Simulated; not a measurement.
# La2BMgO6, r2SCAN: a self-consistent calculation at fixed positions

Program: an electronic-structure code (development build), plane waves with its own PAW datasets. The cell is a known structure type with other elements put in, then strained and with its atoms displaced. It was generated, and needn't be a real material.

## Input

Lengths are in Å, energies in eV and positions fractional. Keys for the starting density, mixing and convergence are left out.

```yaml
crystal:
  lattice:
    - [2.723969, 1.525868, 4.637728]
    - [-2.761696, 1.528618, 4.660146]
    - [-0.016482, -3.150219, 4.683224]
  atoms:
    - { symbol: La, position: [0.745252, 0.747396, 0.757802] }
    - { symbol: B, position: [0.496249, 0.498149, 0.499974] }
    - { symbol: Mg, position: [0.993751, 0.018976, 0.995521] }
    - { symbol: O, position: [0.688532, 0.254443, 0.793561] }
    - { symbol: O, position: [0.791447, 0.680659, 0.258548] }
    - { symbol: O, position: [0.250825, 0.785397, 0.690012] }
    - { symbol: O, position: [0.224104, 0.306903, 0.730175] }
    - { symbol: O, position: [0.722418, 0.201387, 0.325669] }
    - { symbol: O, position: [0.324037, 0.743943, 0.204906] }
    - { symbol: La, position: [0.263781, 0.247692, 0.240497] }
kpoints:
  mp_grid: { grid: [4, 4, 4], shift: [0.0, 0.0, 0.0] }
magnetization:
  spin_polarized: false
scf:
  occupations: { method: tetrahedron }
  lower_state_search: "off"
hamiltonian:
  pseudopotentials: { kind: paw }
  xc: r2scan
basis:
  ecutwfc: 500
```

## Result

- Free energy: -18033.9067 eV per cell, -1803.3907 eV per atom (its zero depends on the PAW datasets)
- Valence electrons: 71
- k-points at the start of the run: 36
- Spin: not polarised

Electrons near each atom are the smooth valence density's integral over a sphere (radii in Å: La 1.40, B 1.15, Mg 1.40, O 0.95). The spheres may overlap, only waves up to 11 Å⁻¹ are summed, and the values aren't ionic charges.

| Atom | Electrons |
|---|---|
| La 1 | 8.14 |
| B 2 | 2.47 |
| Mg 3 | 9.75 |
| O 4 | 5.68 |
| O 5 | 5.63 |
| O 6 | 5.64 |
| O 7 | 5.68 |
| O 8 | 5.68 |
| O 9 | 5.68 |
| La 10 | 8.13 |

Long-wave Fourier components of the smooth valence density, as its integral over the cell times exp(-iG·r), in electrons:

| h k l | d, Å | Re | Im |
|---|---|---|---|
| 1 1 1 | 4.660 | 3.44 | -0.55 |
| 0 1 0 | 4.484 | 4.68 | -1.05 |
| 1 0 0 | 4.461 | 2.52 | 0.29 |
| 0 0 1 | 4.455 | 4.71 | 0.44 |
| 0 1 1 | 3.943 | 7.29 | -0.04 |
| 1 0 1 | 3.920 | 7.24 | 1.41 |
| 1 1 0 | 3.862 | 6.97 | 0.56 |
| 1 1 2 | 2.819 | 7.43 | 0.39 |
| 1 2 1 | 2.811 | 7.42 | -2.80 |
| 2 1 1 | 2.792 | 7.36 | 1.80 |
| 1 -1 0 | 2.743 | 5.29 | 0.19 |
| 0 1 -1 | 2.712 | 5.01 | -0.37 |
| 1 0 -1 | 2.709 | 4.98 | -0.69 |
| 1 2 2 | 2.422 | 6.26 | -1.16 |

This state isn't known to be the ground state.
